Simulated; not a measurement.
# TeNa2, r2SCAN: a self-consistent calculation at fixed positions

Program: an electronic-structure code (development build), plane waves with its own PAW datasets. The cell is strained, with displaced atoms. It was generated, and needn't be a real material.

## Input

Lengths are in Å, energies in eV and positions fractional. Keys for the starting density, mixing and convergence are left out.

```yaml
crystal:
  lattice:
    - [-0.002594, 3.64994, 3.651054]
    - [3.640344, 0.000906, 3.647554]
    - [3.63943, 3.645526, 0.00182]
  atoms:
    - { symbol: Te, position: [0.023599, 0.069343, 0.99718] }
    - { symbol: Na, position: [0.302739, 0.332177, 0.17342] }
    - { symbol: Na, position: [0.741815, 0.755565, 0.729353] }
kpoints:
  mp_grid: { grid: [4, 4, 4], shift: [0.5, 0.5, 0.5] }
magnetization:
  spin_polarized: false
scf:
  occupations: { method: fermi_dirac }
  lower_state_search: "off"
hamiltonian:
  pseudopotentials: { kind: paw }
  xc: r2scan
basis:
  ecutwfc: 500
```

## Result

- Free energy: -9975.2334 eV per cell, -3325.0778 eV per atom (its zero depends on the PAW datasets)
- Energy extrapolated to zero smearing: -9975.2334 eV per cell
- Valence electrons: 34
- k-points at the start of the run: 32
- Spin: not polarised

Electrons near each atom are the smooth valence density's integral over a sphere (radii in Å: Te 1.40, Na 1.40). The spheres may overlap, only waves up to 11 Å⁻¹ are summed, and the values aren't ionic charges.

| Atom | Electrons |
|---|---|
| Te 1 | 14.22 |
| Na 2 | 8.25 |
| Na 3 | 8.26 |

Long-wave Fourier components of the smooth valence density, as its integral over the cell times exp(-iG·r), in electrons:

| h k l | d, Å | Re | Im |
|---|---|---|---|
| 1 0 0 | 4.214 | 9.18 | -1.40 |
| 1 1 1 | 4.210 | 13.9 | -6.92 |
| 0 1 0 | 4.208 | 7.57 | -4.16 |
| 0 0 1 | 4.207 | 14.6 | 0.98 |
| 1 1 0 | 3.648 | -2.63 | -0.86 |
| 1 0 1 | 3.647 | -3.12 | -3.78 |
| 0 1 1 | 3.641 | -4.14 | -4.89 |
| 2 1 1 | 2.581 | 17.0 | -8.03 |
| 1 -1 0 | 2.578 | 20.0 | 3.95 |
| 1 0 -1 | 2.578 | 18.4 | -6.34 |
| 0 1 -1 | 2.578 | 16.7 | -9.77 |
| 1 2 1 | 2.577 | 14.5 | -10.9 |
| 1 1 2 | 2.576 | 19.1 | -1.77 |
| 2 1 0 | 2.201 | 10.6 | -7.98 |

This state isn't known to be the ground state.
